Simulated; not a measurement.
# Dy2O12Re2Ba4, a composed functional: a self-consistent calculation at fixed positions

Program: an electronic-structure code (development build), plane waves with its own PAW datasets. The cell is disordered. It was generated, and needn't be a real material.

## Input

Lengths are in Å, energies in eV and positions fractional. Keys for the starting density, mixing and convergence are left out.

```yaml
crystal:
  lattice:
    - [7.318801, -0.915348, -0.455072]
    - [-0.06231, 7.93651, -0.069394]
    - [0.656283, -0.447896, 5.599115]
  atoms:
    - { symbol: Dy, position: [0.030381, 0.53143, 0.157329] }
    - { symbol: Dy, position: [0.432845, 0.37122, 0.748946] }
    - { symbol: O, position: [0.314042, 0.029549, 0.70277] }
    - { symbol: O, position: [0.260027, 0.490567, 0.458751] }
    - { symbol: O, position: [0.370168, 0.067636, 0.413733] }
    - { symbol: O, position: [0.305948, 0.252198, 0.201935] }
    - { symbol: O, position: [0.572563, 0.582534, 0.479223] }
    - { symbol: O, position: [0.258279, 0.775829, 0.277272] }
    - { symbol: O, position: [0.63573, 0.031442, 0.399033] }
    - { symbol: O, position: [0.836467, 0.516111, 0.75046] }
    - { symbol: O, position: [0.377864, 0.69029, 0.476285] }
    - { symbol: O, position: [0.195269, 0.579934, 0.750807] }
    - { symbol: O, position: [0.344827, 0.463501, 0.173083] }
    - { symbol: O, position: [0.771572, 0.36759, 0.945952] }
    - { symbol: Re, position: [0.681215, 0.332139, 0.320068] }
    - { symbol: Re, position: [0.502885, 0.088912, 0.019881] }
    - { symbol: Ba, position: [0.854365, 0.807578, 0.569456] }
    - { symbol: Ba, position: [0.003198, 0.246405, 0.596332] }
    - { symbol: Ba, position: [0.081472, 0.985701, 0.071943] }
    - { symbol: Ba, position: [0.580091, 0.724779, 0.083086] }
kpoints:
  mp_grid: { grid: [3, 3, 3], shift: [0.5, 0.5, 0.5] }
magnetization:
  spin_polarized: false
scf:
  occupations: { method: fermi_dirac, width: 0.0422 }
  lower_state_search: "off"
hamiltonian:
  pseudopotentials: { kind: paw }
  xc: { exchange: { rpbe: 0.65, rpw86: 0.35 }, correlation: pbe }
basis:
  ecutwfc: 420
```

## Result

- Free energy: -73791.7698 eV per cell, -3689.5885 eV per atom (its zero depends on the PAW datasets)
- Energy extrapolated to zero smearing: -73791.6090 eV per cell
- Valence electrons: 182
- k-points at the start of the run: 14
- Spin: not polarised

Electrons near each atom are the smooth valence density's integral over a sphere (radii in Å: Dy 1.40, O 0.95, Re 1.40, Ba 1.40). The spheres may overlap, only waves up to 11 Å⁻¹ are summed, and the values aren't ionic charges.

| Atom | Electrons |
|---|---|
| Dy 1 | 17.92 |
| Dy 2 | 17.92 |
| O 3 | 5.48 |
| O 4 | 5.50 |
| O 5 | 5.40 |
| O 6 | 5.50 |
| O 7 | 5.58 |
| O 8 | 5.51 |
| O 9 | 5.42 |
| O 10 | 5.51 |
| O 11 | 5.39 |
| O 12 | 5.47 |
| O 13 | 5.57 |
| O 14 | 5.52 |
| Re 15 | 13.35 |
| Re 16 | 13.35 |
| Ba 17 | 7.46 |
| Ba 18 | 7.48 |
| Ba 19 | 7.49 |
| Ba 20 | 7.49 |

Long-wave Fourier components of the smooth valence density, as its integral over the cell times exp(-iG·r), in electrons:

| h k l | d, Å | Re | Im |
|---|---|---|---|
| 0 1 0 | 7.843 | -31.5 | -19.3 |
| 1 0 0 | 7.316 | -24.3 | -15.2 |
| 1 -1 0 | 5.722 | -13.0 | -16.0 |
| 0 0 1 | 5.625 | -2.00 | -16.1 |
| 1 1 0 | 5.042 | -7.10 | 16.8 |
| 0 1 -1 | 4.758 | -4.39 | -4.14 |
| 1 0 1 | 4.578 | 5.48 | -4.05 |
| 0 1 1 | 4.404 | 7.46 | -6.43 |
| 1 0 -1 | 4.350 | 5.68 | 4.05 |
| 1 -1 1 | 4.230 | -6.94 | 11.8 |
| 0 2 0 | 3.921 | 22.0 | 0.10 |
| 1 -1 -1 | 3.824 | -16.0 | -34.1 |
| 1 1 -1 | 3.784 | -13.4 | 0.53 |
| 1 1 1 | 3.725 | -14.3 | 6.46 |

This state isn't known to be the ground state.
